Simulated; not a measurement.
# Na4O8Cr2, a composed functional: a self-consistent calculation at fixed positions

Program: an electronic-structure code (development build), plane waves with its own PAW datasets. The cell matches entry 2107101 of the Crystallography Open Database, at 0.995 times its volume per atom.

## Input

Lengths are in Å, energies in eV and positions fractional. Keys for the starting density, mixing and convergence are left out.

```yaml
crystal:
  lattice:
    - [2.926253, 4.618009, 0.0]
    - [2.926253, -4.618009, 0.0]
    - [0.0, 0.0, -7.133429]
  atoms:
    - { symbol: Na, position: [0.1882, 0.8118, 0.75] }
    - { symbol: Na, position: [0.8118, 0.1882, 0.25] }
    - { symbol: O, position: [0.72758, 0.81244, 0.75] }
    - { symbol: O, position: [0.27242, 0.18756, 0.25] }
    - { symbol: O, position: [0.81244, 0.72758, 0.25] }
    - { symbol: O, position: [0.18756, 0.27242, 0.75] }
    - { symbol: O, position: [0.24929, 0.75071, 0.43598] }
    - { symbol: O, position: [0.75071, 0.24929, 0.93598] }
    - { symbol: O, position: [0.75071, 0.24929, 0.56402] }
    - { symbol: O, position: [0.24929, 0.75071, 0.06402] }
    - { symbol: Na, position: [0.5, 0.5, 0.0] }
    - { symbol: Na, position: [0.5, 0.5, 0.5] }
    - { symbol: Cr, position: [0.85361, 0.14639, 0.75] }
    - { symbol: Cr, position: [0.14639, 0.85361, 0.25] }
kpoints:
  mp_grid: { grid: [4, 4, 3], shift: [0.5, 0.5, 0.0] }
magnetization:
  spin_polarized: false
scf:
  occupations: { method: gaussian, width: 0.0122 }
  lower_state_search: "off"
hamiltonian:
  pseudopotentials: { kind: paw }
  xc:
    exchange: { pbe: { weight: 1.0, kappa: 1.173, mu: 0.2194 } }
    correlation: { pbe: { weight: 1.0, beta: 0.0633 } }
basis:
  ecutwfc: 420
```

## Result

- Free energy: -17273.6924 eV per cell, -1233.8352 eV per atom (its zero depends on the PAW datasets)
- Energy extrapolated to zero smearing: -17273.6924 eV per cell
- Valence electrons: 112
- k-points at the start of the run: 12
- Spin: not polarised

Electrons near each atom are the smooth valence density's integral over a sphere (radii in Å: Na 1.40, O 0.95, Cr 1.40). The spheres may overlap, only waves up to 11 Å⁻¹ are summed, and the values aren't ionic charges.

| Atom | Electrons |
|---|---|
| Na 1 | 8.29 |
| Na 2 | 8.29 |
| O 3 | 5.71 |
| O 4 | 5.71 |
| O 5 | 5.71 |
| O 6 | 5.71 |
| O 7 | 5.72 |
| O 8 | 5.72 |
| O 9 | 5.72 |
| O 10 | 5.72 |
| Na 11 | 8.36 |
| Na 12 | 8.36 |
| Cr 13 | 16.96 |
| Cr 14 | 16.96 |

Long-wave Fourier components of the smooth valence density, as its integral over the cell times exp(-iG·r), in electrons:

| h k l | d, Å | Re | Im |
|---|---|---|---|
| 0 1 0 | 4.944 | 7.07 | 0.00 |
| 1 0 0 | 4.944 | 7.07 | 0.00 |
| 1 -1 0 | 4.618 | -4.53 | 0.00 |
| 0 1 1 | 4.063 | 12.3 | 0.00 |
| 0 1 -1 | 4.063 | -12.3 | 0.00 |
| 1 0 1 | 4.063 | -12.3 | 0.00 |
| 1 0 -1 | 4.063 | 12.3 | 0.00 |
| 1 -1 1 | 3.877 | -20.6 | 0.00 |
| 1 -1 -1 | 3.877 | 20.6 | 0.00 |
| 0 0 2 | 3.567 | -26.1 | 0.00 |
| 1 1 0 | 2.926 | 44.9 | 0.00 |
| 0 1 2 | 2.893 | -31.1 | 0.00 |
| 0 1 -2 | 2.893 | -31.1 | 0.00 |
| 1 0 2 | 2.893 | -31.1 | 0.00 |

This state isn't known to be the ground state.
